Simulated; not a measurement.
# YbGe2Al2, r2SCAN: a self-consistent calculation at fixed positions

Program: an electronic-structure code (development build), plane waves with its own PAW datasets. The cell matches entry 8101261 of the Crystallography Open Database, at 0.992 times its volume per atom.

## Input

Lengths are in Å, energies in eV and positions fractional. Keys for the starting density, mixing and convergence are left out.

```yaml
crystal:
  lattice:
    - [4.16773542, 0.0, 0.0]
    - [-2.08386771, 3.6093612, 0.0]
    - [0.0, 0.0, 7.03615148]
  atoms:
    - { symbol: Yb, position: [0.0, 0.0, 0.0] }
    - { symbol: Ge, position: [0.3333, 0.6667, 0.74154] }
    - { symbol: Ge, position: [0.6667, 0.3333, 0.25846] }
    - { symbol: Al, position: [0.3333, 0.6667, 0.368] }
    - { symbol: Al, position: [0.6667, 0.3333, 0.632] }
kpoints:
  mp_grid: { grid: [5, 5, 3], shift: [0.0, 0.0, 0.0] }
magnetization:
  spin_polarized: false
scf:
  occupations: { method: fermi_dirac }
  lower_state_search: standard
hamiltonian:
  pseudopotentials: { kind: paw }
  xc: r2scan
basis:
  ecutwfc: 500
```

## Result

- Free energy: -23494.9653 eV per cell, -4698.9931 eV per atom (its zero depends on the PAW datasets)
- Energy extrapolated to zero smearing: -23494.9102 eV per cell
- Valence electrons: 58
- k-points at the start of the run: 24
- Spin: not polarised

Electrons near each atom are the smooth valence density's integral over a sphere (radii in Å: Yb 1.40, Ge 1.40, Al 1.40). The spheres may overlap, only waves up to 11 Å⁻¹ are summed, and the values aren't ionic charges.

| Atom | Electrons |
|---|---|
| Yb 1 | 22.03 |
| Ge 2 | 13.26 |
| Ge 3 | 13.26 |
| Al 4 | 2.17 |
| Al 5 | 2.17 |

Long-wave Fourier components of the smooth valence density, as its integral over the cell times exp(-iG·r), in electrons:

| h k l | d, Å | Re | Im |
|---|---|---|---|
| 0 0 1 | 7.036 | 17.6 | 0.00 |
| 1 -1 0 | 3.609 | 6.43 | 0.00 |
| 1 0 0 | 3.609 | 6.44 | 0.00 |
| 0 1 0 | 3.609 | 6.44 | 0.00 |
| 0 0 2 | 3.518 | -3.43 | 0.00 |
| 1 -1 1 | 3.212 | 1.30 | 0.00 |
| 1 -1 -1 | 3.212 | 34.8 | 0.00 |
| 1 0 1 | 3.212 | 34.8 | 0.00 |
| 1 0 -1 | 3.212 | 1.29 | 0.00 |
| 0 1 1 | 3.212 | 1.29 | 0.00 |
| 0 1 -1 | 3.212 | 34.8 | 0.00 |
| 1 -1 2 | 2.519 | 24.7 | 0.00 |
| 1 -1 -2 | 2.519 | 21.9 | 0.00 |
| 0 1 2 | 2.519 | 24.7 | 0.00 |

This state isn't known to be the ground state.
